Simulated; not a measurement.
# ReO6YSr2, r2SCAN: a self-consistent calculation at fixed positions

Program: an electronic-structure code (development build), plane waves with its own PAW datasets. The cell is disordered. It was generated, and needn't be a real material.

## Input

Lengths are in Å, energies in eV and positions fractional. Keys for the starting density, mixing and convergence are left out.

```yaml
crystal:
  lattice:
    - [5.112892, 0.022226, 1.267784]
    - [-0.953652, 5.598152, 1.42623]
    - [0.892129, -0.157341, 5.539422]
  atoms:
    - { symbol: Re, position: [0.479145, 0.432023, 0.865673] }
    - { symbol: O, position: [0.622043, 0.076969, 0.871712] }
    - { symbol: O, position: [0.631837, 0.678325, 0.118617] }
    - { symbol: O, position: [0.454153, 0.833627, 0.776751] }
    - { symbol: O, position: [0.772705, 0.790038, 0.777536] }
    - { symbol: O, position: [0.966034, 0.258223, 0.331603] }
    - { symbol: O, position: [0.237098, 0.666851, 0.096195] }
    - { symbol: "Y", position: [0.026452, 0.010834, 0.005746] }
    - { symbol: Sr, position: [0.401023, 0.084026, 0.368732] }
    - { symbol: Sr, position: [0.10441, 0.520931, 0.584468] }
kpoints:
  mp_grid: { grid: [4, 3, 4], shift: [0.0, 0.0, 0.5] }
magnetization:
  spin_polarized: false
scf:
  occupations: { method: methfessel_paxton, width: 0.1931 }
  lower_state_search: "off"
hamiltonian:
  pseudopotentials: { kind: paw }
  xc: r2scan
basis:
  ecutwfc: 500
```

## Result

- Free energy: -25248.4830 eV per cell, -2524.8483 eV per atom (its zero depends on the PAW datasets)
- Energy extrapolated to zero smearing: -25248.4813 eV per cell
- Valence electrons: 82
- k-points at the start of the run: 24
- Spin: not polarised

Electrons near each atom are the smooth valence density's integral over a sphere (radii in Å: Re 1.40, O 0.95, Y 1.40, Sr 1.40). The spheres may overlap, only waves up to 11 Å⁻¹ are summed, and the values aren't ionic charges.

| Atom | Electrons |
|---|---|
| Re 1 | 13.35 |
| O 2 | 5.53 |
| O 3 | 5.47 |
| O 4 | 5.52 |
| O 5 | 5.51 |
| O 6 | 5.49 |
| O 7 | 5.54 |
| Y 8 | 8.81 |
| Sr 9 | 8.12 |
| Sr 10 | 8.19 |

Long-wave Fourier components of the smooth valence density, as its integral over the cell times exp(-iG·r), in electrons:

| h k l | d, Å | Re | Im |
|---|---|---|---|
| 0 1 0 | 5.650 | -0.47 | 2.94 |
| 0 0 1 | 5.006 | 16.0 | 9.86 |
| 1 0 0 | 4.761 | -9.98 | -3.77 |
| 1 0 1 | 4.524 | -14.3 | -6.23 |
| 0 1 1 | 4.309 | -3.21 | 3.02 |
| 1 -1 0 | 4.031 | 4.36 | 7.77 |
| 1 1 1 | 3.611 | 5.34 | 2.73 |
| 1 -1 1 | 3.457 | 13.5 | 4.49 |
| 0 1 -1 | 3.359 | 7.08 | 9.83 |
| 1 1 0 | 3.346 | 0.35 | 2.16 |
| 1 0 -1 | 2.897 | -3.26 | 12.7 |
| 1 -1 -1 | 2.896 | 13.0 | -3.16 |
| 0 2 0 | 2.825 | 3.83 | -4.14 |
| 0 2 1 | 2.769 | -11.2 | 6.53 |

This state isn't known to be the ground state.
